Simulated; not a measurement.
# Pb2Ni3S2Bi4P4, LDA: a self-consistent calculation at fixed positions

Program: an electronic-structure code (development build), plane waves with its own PAW datasets. The cell is a stack of two films. It was generated, and needn't be a real material.

## Input

Lengths are in Å, energies in eV and positions fractional. Keys for the starting density, mixing and convergence are left out.

```yaml
crystal:
  lattice:
    - [4.978081, -0.032355, -0.134455]
    - [-2.517058, 4.422586, 0.110445]
    - [-0.462701, 0.171733, 17.347319]
  atoms:
    - { symbol: Pb, position: [0.899368, 0.905362, 0.138609] }
    - { symbol: Pb, position: [0.229342, 0.556741, 0.297296] }
    - { symbol: Ni, position: [0.379308, 0.435454, 0.136971] }
    - { symbol: Ni, position: [0.235082, 0.095105, 0.298025] }
    - { symbol: Ni, position: [0.385517, 0.882653, 0.136143] }
    - { symbol: S, position: [0.624131, 0.270864, 0.226528] }
    - { symbol: S, position: [0.081522, 0.481599, 0.035181] }
    - { symbol: Bi, position: [0.516946, 0.957008, 0.417803] }
    - { symbol: Bi, position: [0.196759, 0.296926, 0.584619] }
    - { symbol: Bi, position: [0.893031, 0.610841, 0.73992] }
    - { symbol: Bi, position: [0.531952, 0.931274, 0.898906] }
    - { symbol: P, position: [0.197891, 0.263425, 0.4643] }
    - { symbol: P, position: [0.874871, 0.616168, 0.623003] }
    - { symbol: P, position: [0.519837, 0.922983, 0.786426] }
    - { symbol: P, position: [0.181726, 0.250912, 0.943098] }
kpoints:
  mp_grid: { grid: [4, 4, 1], shift: [0.5, 0.5, 0.5] }
magnetization:
  spin_polarized: false
scf:
  occupations: { method: gaussian, width: 0.0203 }
  lower_state_search: "off"
hamiltonian:
  pseudopotentials: { kind: paw }
  xc: lda
basis:
  ecutwfc: 420
```

## Result

- Free energy: -93497.6540 eV per cell, -6233.1769 eV per atom (its zero depends on the PAW datasets)
- Energy extrapolated to zero smearing: -93497.6523 eV per cell
- Valence electrons: 174
- k-points at the start of the run: 8
- Spin: not polarised

Electrons near each atom are the smooth valence density's integral over a sphere (radii in Å: Pb 1.40, Ni 1.38, S 1.32, Bi 1.40, P 1.39). The spheres may overlap, only waves up to 11 Å⁻¹ are summed, and the values aren't ionic charges.

| Atom | Electrons |
|---|---|
| Pb 1 | 12.21 |
| Pb 2 | 12.18 |
| Ni 3 | 17.91 |
| Ni 4 | 17.85 |
| Ni 5 | 17.79 |
| S 6 | 5.41 |
| S 7 | 5.26 |
| Bi 8 | 12.81 |
| Bi 9 | 13.11 |
| Bi 10 | 13.23 |
| Bi 11 | 13.33 |
| P 12 | 4.82 |
| P 13 | 5.02 |
| P 14 | 5.27 |
| P 15 | 4.21 |

Long-wave Fourier components of the smooth valence density, as its integral over the cell times exp(-iG·r), in electrons:

| h k l | d, Å | Re | Im |
|---|---|---|---|
| 0 0 1 | 17.326 | 12.3 | -42.4 |
| 0 0 2 | 8.663 | -24.7 | -20.3 |
| 0 0 3 | 5.775 | -16.8 | -4.47 |
| 0 1 0 | 4.405 | 13.4 | 1.65 |
| 1 -1 0 | 4.353 | -0.60 | 9.30 |
| 0 0 4 | 4.332 | -32.1 | -0.62 |
| 1 0 0 | 4.308 | -19.5 | -42.8 |
| 0 1 1 | 4.289 | -3.79 | 1.40 |
| 1 -1 -1 | 4.279 | -10.2 | 15.4 |
| 0 1 -1 | 4.250 | 9.90 | 29.4 |
| 1 0 -1 | 4.218 | 24.4 | -14.6 |
| 1 -1 1 | 4.167 | -1.08 | -2.84 |
| 1 0 1 | 4.145 | -49.1 | 22.0 |
| 1 -1 -2 | 3.981 | 0.43 | 47.5 |

This state isn't known to be the ground state.
